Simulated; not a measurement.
# V2P2Se6, a composed functional: a self-consistent calculation at fixed positions

Program: an electronic-structure code (development build), plane waves with its own PAW datasets. The cell is a slab in vacuum. It was generated, and needn't be a real material.

## Input

Lengths are in Å, energies in eV and positions fractional. Keys for the starting density, mixing and convergence are left out.

```yaml
crystal:
  lattice:
    - [6.265237, 0.0, 0.0]
    - [3.161756, 5.422911, 0.0]
    - [0.0, 0.0, 19.125516]
  atoms:
    - { symbol: V, position: [0.168516, 0.170605, 0.165186] }
    - { symbol: V, position: [0.510058, 0.501494, 0.174655] }
    - { symbol: P, position: [0.837008, 0.837555, 0.228428] }
    - { symbol: P, position: [0.834887, 0.831879, 0.109103] }
    - { symbol: Se, position: [0.52059, 0.145617, 0.254676] }
    - { symbol: Se, position: [0.841973, 0.514715, 0.256298] }
    - { symbol: Se, position: [0.138292, 0.849751, 0.256596] }
    - { symbol: Se, position: [0.162213, 0.513377, 0.083165] }
    - { symbol: Se, position: [0.823007, 0.145297, 0.081608] }
    - { symbol: Se, position: [0.533087, 0.815739, 0.082559] }
kpoints:
  mp_grid: { grid: [4, 4, 1], shift: [0.5, 0.5, 0.0] }
magnetization:
  spin_polarized: false
scf:
  occupations: { method: methfessel_paxton, width: 0.0103 }
  lower_state_search: "off"
hamiltonian:
  pseudopotentials: { kind: paw }
  xc: { exchange: r2scan, correlation: pbe }
basis:
  ecutwfc: 500
```

## Result

- Free energy: -40218.6712 eV per cell, -4021.8671 eV per atom (its zero depends on the PAW datasets)
- Energy extrapolated to zero smearing: -40218.6712 eV per cell
- Valence electrons: 132
- k-points at the start of the run: 8
- Spin: not polarised

Electrons near each atom are the smooth valence density's integral over a sphere (radii in Å: V 1.40, P 1.39, Se 1.40). The spheres may overlap, only waves up to 11 Å⁻¹ are summed, and the values aren't ionic charges.

| Atom | Electrons |
|---|---|
| V 1 | 11.76 |
| V 2 | 11.79 |
| P 3 | 5.85 |
| P 4 | 5.87 |
| Se 5 | 15.38 |
| Se 6 | 15.30 |
| Se 7 | 15.37 |
| Se 8 | 15.29 |
| Se 9 | 15.37 |
| Se 10 | 15.37 |

Long-wave Fourier components of the smooth valence density, as its integral over the cell times exp(-iG·r), in electrons:

| h k l | d, Å | Re | Im |
|---|---|---|---|
| 0 0 1 | 19.125 | 56.2 | -101 |
| 0 0 2 | 9.563 | -38.9 | -62.3 |
| 0 0 3 | 6.375 | -20.7 | 1.28 |
| 1 1 0 | 5.438 | -0.72 | 2.08 |
| 0 1 0 | 5.423 | 0.83 | 0.90 |
| 1 0 0 | 5.412 | 0.64 | 3.46 |
| 1 1 1 | 5.230 | 0.20 | 1.17 |
| 1 1 -1 | 5.230 | -0.46 | 0.86 |
| 0 1 1 | 5.217 | -0.94 | -0.26 |
| 0 1 -1 | 5.217 | -0.19 | 0.59 |
| 1 0 1 | 5.208 | 0.57 | 0.70 |
| 1 0 -1 | 5.208 | -2.69 | 1.62 |
| 0 0 4 | 4.781 | 11.4 | -21.9 |
| 1 1 2 | 4.727 | -2.47 | 1.41 |

This state isn't known to be the ground state.
